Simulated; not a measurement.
# BeHg3, PBE: a self-consistent calculation at fixed positions

Program: an electronic-structure code (development build), plane waves with its own PAW datasets. The cell is a known structure type with other elements put in, at an estimated volume. It was generated, and needn't be a real material.

## Input

Lengths are in Å, energies in eV and positions fractional. Keys for the starting density, mixing and convergence are left out.

```yaml
crystal:
  lattice:
    - [4.408309, 0.0, 0.0]
    - [0.0, 4.408309, 0.0]
    - [0.0, 0.0, 4.408309]
  atoms:
    - { symbol: Be, position: [0.0, 0.0, 0.0] }
    - { symbol: Hg, position: [0.0, 0.5, 0.5] }
    - { symbol: Hg, position: [0.5, 0.0, 0.5] }
    - { symbol: Hg, position: [0.5, 0.5, 0.0] }
kpoints:
  mp_grid: { grid: [4, 4, 4], shift: [0.0, 0.0, 0.0] }
magnetization:
  spin_polarized: false
scf:
  occupations: { method: fermi_dirac }
  lower_state_search: "off"
hamiltonian:
  pseudopotentials: { kind: paw }
  xc: pbe
basis:
  ecutwfc: 420
```

## Result

- Free energy: -41531.1061 eV per cell, -10382.7765 eV per atom (its zero depends on the PAW datasets)
- Energy extrapolated to zero smearing: -41531.0920 eV per cell
- Valence electrons: 62
- k-points at the start of the run: 10
- Spin: not polarised

Electrons near each atom are the smooth valence density's integral over a sphere (radii in Å: Be 1.31, Hg 1.40). The spheres may overlap, only waves up to 11 Å⁻¹ are summed, and the values aren't ionic charges.

| Atom | Electrons |
|---|---|
| Be 1 | 1.17 |
| Hg 2 | 18.53 |
| Hg 3 | 18.53 |
| Hg 4 | 18.53 |

Long-wave Fourier components of the smooth valence density, as its integral over the cell times exp(-iG·r), in electrons:

| h k l | d, Å | Re | Im |
|---|---|---|---|
| 0 0 1 | 4.408 | -14.8 | 0.00 |
| 0 1 0 | 4.408 | -14.8 | 0.00 |
| 1 0 0 | 4.408 | -14.8 | 0.00 |
| 0 1 1 | 3.117 | -12.4 | 0.00 |
| 0 1 -1 | 3.117 | -12.4 | 0.00 |
| 1 0 1 | 3.117 | -12.4 | 0.00 |
| 1 0 -1 | 3.117 | -12.4 | 0.00 |
| 1 1 0 | 3.117 | -12.4 | 0.00 |
| 1 -1 0 | 3.117 | -12.4 | 0.00 |
| 1 1 1 | 2.545 | 32.1 | 0.00 |
| 1 1 -1 | 2.545 | 32.1 | 0.00 |
| 1 -1 1 | 2.545 | 32.1 | 0.00 |
| 1 -1 -1 | 2.545 | 32.1 | 0.00 |
| 0 0 2 | 2.204 | 26.9 | 0.00 |

This state isn't known to be the ground state.
